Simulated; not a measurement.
# CsTiO3, PBE0: a self-consistent calculation at fixed positions

Program: an electronic-structure code (development build), plane waves with its own PAW datasets. The cell is a known structure type with other elements put in, at an estimated volume. It was generated, and needn't be a real material.

## Input

Lengths are in Å, energies in eV and positions fractional. Keys for the starting density, mixing and convergence are left out.

```yaml
crystal:
  lattice:
    - [4.12217293, 0.0, 0.0]
    - [0.0, 4.12217293, 0.0]
    - [0.0, 0.0, 4.15579696]
  atoms:
    - { symbol: Cs, position: [0.0, 0.0, 0.0] }
    - { symbol: Ti, position: [0.5, 0.5, 0.522], spin: 1.0 }
    - { symbol: O, position: [0.5, 0.5, 0.979] }
    - { symbol: O, position: [0.5, 0.0, 0.488] }
    - { symbol: O, position: [0.0, 0.5, 0.488] }
kpoints:
  mp_grid: { grid: [5, 5, 4], shift: [0, 0, 0] }
magnetization:
  spin_polarized: true
scf:
  occupations: { method: fermi_dirac }
hamiltonian:
  pseudopotentials: { kind: paw }
  xc: pbe0
basis:
  ecutwfc: 420
```

## Result

- Free energy: -9877.7737 eV per cell, -1975.5547 eV per atom (its zero depends on the PAW datasets)
- Energy extrapolated to zero smearing: -9877.7708 eV per cell
- Valence electrons: 39
- k-points at the start of the run: 18
- Spin: collinear
- Total spin moment of the cell: about -1.0 μB

Electrons near each atom are the smooth valence density's integral over a sphere (radii in Å: Cs 1.40, Ti 1.40, O 0.95). The spheres may overlap, only waves up to 11 Å⁻¹ are summed, and the values aren't ionic charges. The spin moments are the program's own, from other spheres that don't overlap.

| Atom | Electrons | Spin moment, μB |
|---|---|---|
| Cs 1 | 6.79 | -0.05 |
| Ti 2 | 11.23 | 0.13 |
| O 3 | 5.67 | -0.04 |
| O 4 | 5.57 | -0.52 |
| O 5 | 5.57 | -0.52 |

Long-wave Fourier components of the smooth valence density, as its integral over the cell times exp(-iG·r), in electrons:

| h k l | d, Å | Re | Im |
|---|---|---|---|
| 0 0 1 | 4.156 | -8.63 | 1.16 |
| 0 1 0 | 4.122 | -9.03 | 0.00 |
| 1 0 0 | 4.122 | -9.03 | 0.00 |
| 0 1 1 | 2.927 | 5.30 | -1.59 |
| 0 1 -1 | 2.927 | 5.30 | 1.59 |
| 1 0 1 | 2.927 | 5.30 | -1.59 |
| 1 0 -1 | 2.927 | 5.30 | 1.59 |
| 1 1 0 | 2.915 | 5.36 | 0.00 |
| 1 -1 0 | 2.915 | 5.36 | 0.00 |
| 1 1 1 | 2.386 | 6.92 | 1.89 |
| 1 1 -1 | 2.386 | 6.92 | -1.89 |
| 1 -1 1 | 2.386 | 6.92 | 1.89 |
| 1 -1 -1 | 2.386 | 6.92 | -1.89 |
| 0 0 2 | 2.078 | 14.7 | 0.45 |

This state isn't known to be the ground state. A hybrid can settle in a wrong state on a partly filled d or f shell, so these values are doubtful.
